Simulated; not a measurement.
# S4Li2Nb2, PBE: a self-consistent calculation at fixed positions

Program: an electronic-structure code (development build), plane waves with its own PAW datasets. The cell is strained, with displaced atoms. It was generated, and needn't be a real material. It carries a charge of +1 e.

## Input

Lengths are in Å, energies in eV and positions fractional. Keys for the starting density, mixing and convergence are left out.

```yaml
crystal:
  lattice:
    - [1.680556, 2.905945, 0.003058]
    - [-1.661793, 2.895112, 0.002003]
    - [0.004084, 0.011316, 12.944321]
  atoms:
    - { symbol: S, position: [0.311101, 0.320474, 0.126288] }
    - { symbol: S, position: [0.69501, 0.703641, 0.635534] }
    - { symbol: S, position: [0.390029, 0.250753, 0.375621] }
    - { symbol: S, position: [0.655097, 0.646482, 0.868543] }
    - { symbol: Li, position: [0.970069, 0.972451, 0.005119] }
    - { symbol: Li, position: [0.99006, 0.00758, 0.49506] }
    - { symbol: Nb, position: [0.982029, 0.991066, 0.242359], spin: 1, spin_axis: [-0.50725, 0.17761, -0.8433] }
    - { symbol: Nb, position: [0.980393, 0.003255, 0.747286], spin: 1, spin_axis: [-0.10681, 0.87221, 0.47732] }
kpoints:
  mp_grid: { grid: [6, 6, 2], shift: [0.0, 0.5, 0.0] }
magnetization:
  noncollinear: true
  spin_orbit: false
scf:
  occupations: { method: fermi_dirac }
hamiltonian:
  pseudopotentials: { kind: paw }
  xc: pbe
total_charge: 1
basis:
  ecutwfc: 420
```

## Result

- Free energy: -13142.2983 eV per cell, -1642.7873 eV per atom (its zero depends on the PAW datasets)
- Energy extrapolated to zero smearing: -13142.2438 eV per cell
- Valence electrons: 55
- k-points at the start of the run: 36
- Spin: spinor wavefunctions, with every site's spin moment under 0.01 μB

Electrons near each atom are the smooth valence density's integral over a sphere (radii in Å: S 1.32, Li 1.40, Nb 1.40). The spheres may overlap, only waves up to 11 Å⁻¹ are summed, and the values aren't ionic charges.

| Atom | Electrons |
|---|---|
| S 1 | 5.54 |
| S 2 | 5.60 |
| S 3 | 5.39 |
| S 4 | 5.46 |
| Li 5 | 2.81 |
| Li 6 | 2.82 |
| Nb 7 | 11.34 |
| Nb 8 | 11.53 |

Long-wave Fourier components of the smooth valence density, as the integral over the cell of the density times exp(-iG·r), in electrons:

| h k l | d, Å | Re | Im |
|---|---|---|---|
| 0 0 1 | 12.944 | 0.45 | 0.23 |
| 0 0 2 | 6.472 | -18.0 | -1.38 |
| 0 0 3 | 4.315 | -0.76 | -1.50 |
| 0 0 4 | 3.236 | 6.47 | 2.35 |
| 1 0 0 | 2.904 | 11.4 | 2.53 |
| 1 1 0 | 2.901 | 10.3 | 2.36 |
| 0 1 0 | 2.888 | 13.3 | 0.10 |
| 1 0 1 | 2.835 | -5.34 | -0.14 |
| 1 0 -1 | 2.833 | 6.28 | -0.65 |
| 1 1 1 | 2.831 | 6.43 | 0.13 |
| 1 1 -1 | 2.829 | -4.88 | -0.19 |
| 0 1 1 | 2.819 | -6.81 | -0.55 |
| 0 1 -1 | 2.818 | 4.69 | 1.29 |
| 1 0 2 | 2.651 | -8.13 | -3.38 |

This state isn't known to be the ground state.
